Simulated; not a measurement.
# S2NaCr, a composed functional: a self-consistent calculation at fixed positions

Program: an electronic-structure code (development build), plane waves with its own PAW datasets. The cell is a crystal's, with a point defect. It was generated, and needn't be a real material.

## Input

Lengths are in Å, energies in eV and positions fractional. Keys for the starting density, mixing and convergence are left out.

```yaml
crystal:
  lattice:
    - [-0.00518, -1.736155, 2.89366]
    - [0.866614, -3.286278, -0.02788]
    - [6.945144, 0.104176, 0.051215]
  atoms:
    - { symbol: S, position: [0.988254, 0.992527, 0.007402] }
    - { symbol: Na, position: [0.502542, 0.999561, 0.500319] }
    - { symbol: S, position: [0.259691, 0.455032, 0.798766] }
    - { symbol: Cr, position: [0.763605, 0.517227, 0.220164], spin: 3.0 }
kpoints:
  mp_grid: { grid: [4, 4, 2], shift: [0, 0, 0] }
magnetization:
  spin_polarized: true
scf:
  occupations: { method: gaussian, width: 0.288 }
hamiltonian:
  pseudopotentials: { kind: paw }
  xc:
    exchange: hjs_pbesol
    correlation: pbesol
    exx: { coeff: 0.321, omega: 0.167 }
basis:
  ecutwfc: 420
```

## Result

The hybrid ran on the mesh above. Its free energy and density were then corrected to a 6×6×3 mesh, by adding the change that a PBEsol run showed between the two meshes.

- Free energy: -6620.6920 eV per cell, -1655.1730 eV per atom (its zero depends on the PAW datasets)
- Valence electrons: 35
- k-points at the start of the run: 20
- Spin: collinear
- Total spin moment of the cell: about 4.1 μB

Electrons near each atom are the smooth valence density's integral over a sphere (radii in Å: S 1.32, Na 1.40, Cr 1.40). The spheres may overlap, only waves up to 11 Å⁻¹ are summed, and the values aren't ionic charges. The spin moments are the program's own, from other spheres that don't overlap.

| Atom | Electrons | Spin moment, μB |
|---|---|---|
| S 1 | 5.49 | -0.06 |
| Na 2 | 8.53 | 0.07 |
| S 3 | 5.29 | 0.27 |
| Cr 4 | 13.28 | 3.58 |

Long-wave Fourier components of the smooth valence density, as the integral over the cell of the density times exp(-iG·r), in electrons:

| h k l | d, Å | Re | Im |
|---|---|---|---|
| 0 0 1 | 6.673 | 0.69 | -7.83 |
| 0 0 2 | 3.337 | -1.99 | -2.51 |
| 0 1 1 | 2.928 | -4.93 | 6.76 |
| 1 0 0 | 2.912 | -3.51 | 6.99 |
| 1 1 0 | 2.894 | -6.48 | -6.26 |
| 0 1 0 | 2.846 | -2.44 | 0.56 |
| 1 0 -1 | 2.820 | -2.22 | 2.19 |
| 1 1 1 | 2.803 | -2.53 | 0.22 |
| 0 1 2 | 2.541 | 17.7 | 1.53 |
| 1 0 1 | 2.539 | 18.0 | 0.13 |
| 1 1 -1 | 2.529 | 17.2 | -1.95 |
| 0 1 -1 | 2.390 | -7.63 | -6.20 |
| 1 0 -2 | 2.368 | -8.80 | -5.39 |
| 1 1 2 | 2.356 | -6.44 | 6.50 |

This state isn't known to be the ground state. The atoms' spin moments are those before the correction to the finer mesh. A hybrid can settle in a wrong state on a partly filled d or f shell, so these values are doubtful.
